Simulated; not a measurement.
# S4Rb4Ca2, CAM-B3LYP: a self-consistent calculation at fixed positions

Program: an electronic-structure code (development build), plane waves with its own PAW datasets. The cell is a known structure type with other elements put in, at an estimated volume. It was generated, and needn't be a real material.

## Input

Lengths are in Å, energies in eV and positions fractional. Keys for the starting density, mixing and convergence are left out.

```yaml
crystal:
  lattice:
    - [0.0, 0.0, 6.479815]
    - [7.328007, 0.0, 0.0]
    - [3.664003, 6.762889, -3.239908]
  atoms:
    - { symbol: S, position: [0.8996, 0.2877, 0.7992] }
    - { symbol: S, position: [0.1004, 0.7123, 0.2008] }
    - { symbol: S, position: [0.6004, 0.0869, 0.2008] }
    - { symbol: S, position: [0.3996, 0.9131, 0.7992] }
    - { symbol: Rb, position: [0.14885, 0.19605, 0.2977] }
    - { symbol: Rb, position: [0.85115, 0.80395, 0.7023] }
    - { symbol: Rb, position: [0.35115, 0.49375, 0.7023] }
    - { symbol: Rb, position: [0.64885, 0.50625, 0.2977] }
    - { symbol: Ca, position: [0.25, 0.0, 0.0] }
    - { symbol: Ca, position: [0.75, 0.0, 0.0] }
kpoints:
  mp_grid: { grid: [2, 2, 2], shift: [0, 0, 0] }
magnetization:
  spin_polarized: false
scf:
  occupations: { method: fermi_dirac }
hamiltonian:
  pseudopotentials: { kind: paw }
  xc: cam_b3lyp
basis:
  ecutwfc: 420
```

## Result

The hybrid ran on the mesh above. Its free energy and density were then corrected to a 3×3×3 mesh, by adding the change that a BLYP run showed between the two meshes.

- Free energy: -20418.9879 eV per cell, -2041.8988 eV per atom (its zero depends on the PAW datasets)
- Valence electrons: 80
- k-points at the start of the run: 5
- Spin: not polarised

Electrons near each atom are the smooth valence density's integral over a sphere (radii in Å: S 1.32, Rb 1.40, Ca 1.40). The spheres may overlap, only waves up to 11 Å⁻¹ are summed, and the values aren't ionic charges.

| Atom | Electrons |
|---|---|
| S 1 | 5.44 |
| S 2 | 5.44 |
| S 3 | 5.44 |
| S 4 | 5.44 |
| Rb 5 | 7.45 |
| Rb 6 | 7.45 |
| Rb 7 | 7.45 |
| Rb 8 | 7.45 |
| Ca 9 | 8.79 |
| Ca 10 | 8.79 |

Long-wave Fourier components of the smooth valence density, as its integral over the cell times exp(-iG·r), in electrons:

| h k l | d, Å | Re | Im |
|---|---|---|---|
| 0 0 1 | 6.763 | 15.0 | 0.00 |
| 0 1 0 | 6.443 | 13.8 | 0.00 |
| 0 1 1 | 6.443 | 13.8 | 0.00 |
| 1 1 1 | 3.943 | -3.30 | 0.00 |
| 1 1 -1 | 3.943 | 3.30 | 0.00 |
| 1 -1 0 | 3.943 | 3.30 | 0.00 |
| 1 -1 -2 | 3.943 | -3.30 | 0.00 |
| 0 1 2 | 3.840 | 22.9 | 0.00 |
| 0 1 -1 | 3.840 | 22.9 | 0.00 |
| 0 2 1 | 3.664 | -5.05 | 0.00 |
| 0 0 2 | 3.381 | -14.2 | 0.00 |
| 2 0 -1 | 3.240 | 18.8 | 0.00 |
| 0 2 0 | 3.222 | 11.3 | 0.00 |
| 0 2 2 | 3.222 | 11.3 | 0.00 |

This state isn't known to be the ground state.
